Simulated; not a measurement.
# CoI2, PBE with spin-orbit coupling: a self-consistent calculation at fixed positions

Program: an electronic-structure code (development build), plane waves with its own PAW datasets. The cell matches entry 9009100 of the Crystallography Open Database, at 0.972 times its volume per atom.

## Input

Lengths are in Å, energies in eV and positions fractional. Keys for the starting density, mixing and convergence are left out.

```yaml
crystal:
  lattice:
    - [1.961442, 3.397316, 0.0]
    - [-1.961442, 3.397316, 0.0]
    - [0.0, 0.0, 6.587671]
  atoms:
    - { symbol: Co, position: [0.0, 0.0, 0.0] }
    - { symbol: I, position: [0.33333, 0.33334, 0.25] }
    - { symbol: I, position: [0.66667, 0.66666, 0.75] }
kpoints:
  mp_grid: { grid: [5, 5, 3], shift: [0.0, 0.0, 0.5] }
magnetization:
  noncollinear: true
  spin_orbit: true
scf:
  occupations: { method: fermi_dirac }
hamiltonian:
  pseudopotentials: { kind: paw_fr }
  xc: pbe
basis:
  ecutwfc: 420
```

## Result

- Free energy: -20157.8738 eV per cell, -6719.2913 eV per atom (its zero depends on the PAW datasets)
- Energy extrapolated to zero smearing: -20157.7986 eV per cell
- Valence electrons: 51
- k-points at the start of the run: 12
- Spin: spinor wavefunctions, with every site's spin moment under 0.01 μB

Electrons near each atom are the smooth valence density's integral over a sphere (radii in Å: Co 1.39, I 1.40). The spheres may overlap, only waves up to 11 Å⁻¹ are summed, and the values aren't ionic charges.

| Atom | Electrons |
|---|---|
| Co 1 | 16.21 |
| I 2 | 15.06 |
| I 3 | 15.06 |

Long-wave Fourier components of the smooth valence density, as its integral over the cell times exp(-iG·r), in electrons:

| h k l | d, Å | Re | Im |
|---|---|---|---|
| 0 0 1 | 6.588 | 15.8 | 0.00 |
| 0 1 0 | 3.397 | 2.18 | 0.00 |
| 1 0 0 | 3.397 | 2.18 | 0.00 |
| 1 1 0 | 3.397 | 2.18 | 0.00 |
| 0 0 2 | 3.294 | -8.62 | 0.00 |
| 0 1 1 | 3.019 | -4.98 | 0.00 |
| 0 1 -1 | 3.019 | 30.2 | 0.00 |
| 1 0 1 | 3.019 | -4.98 | 0.00 |
| 1 0 -1 | 3.019 | 30.2 | 0.00 |
| 1 1 1 | 3.019 | 30.2 | 0.00 |
| 1 1 -1 | 3.019 | -4.98 | 0.00 |
| 0 1 2 | 2.365 | 18.9 | 0.00 |
| 0 1 -2 | 2.365 | 18.8 | 0.00 |
| 1 0 2 | 2.365 | 18.9 | 0.00 |

A later search on this cell and these settings reached a state 134 meV per atom lower, so the state above isn't the ground state.
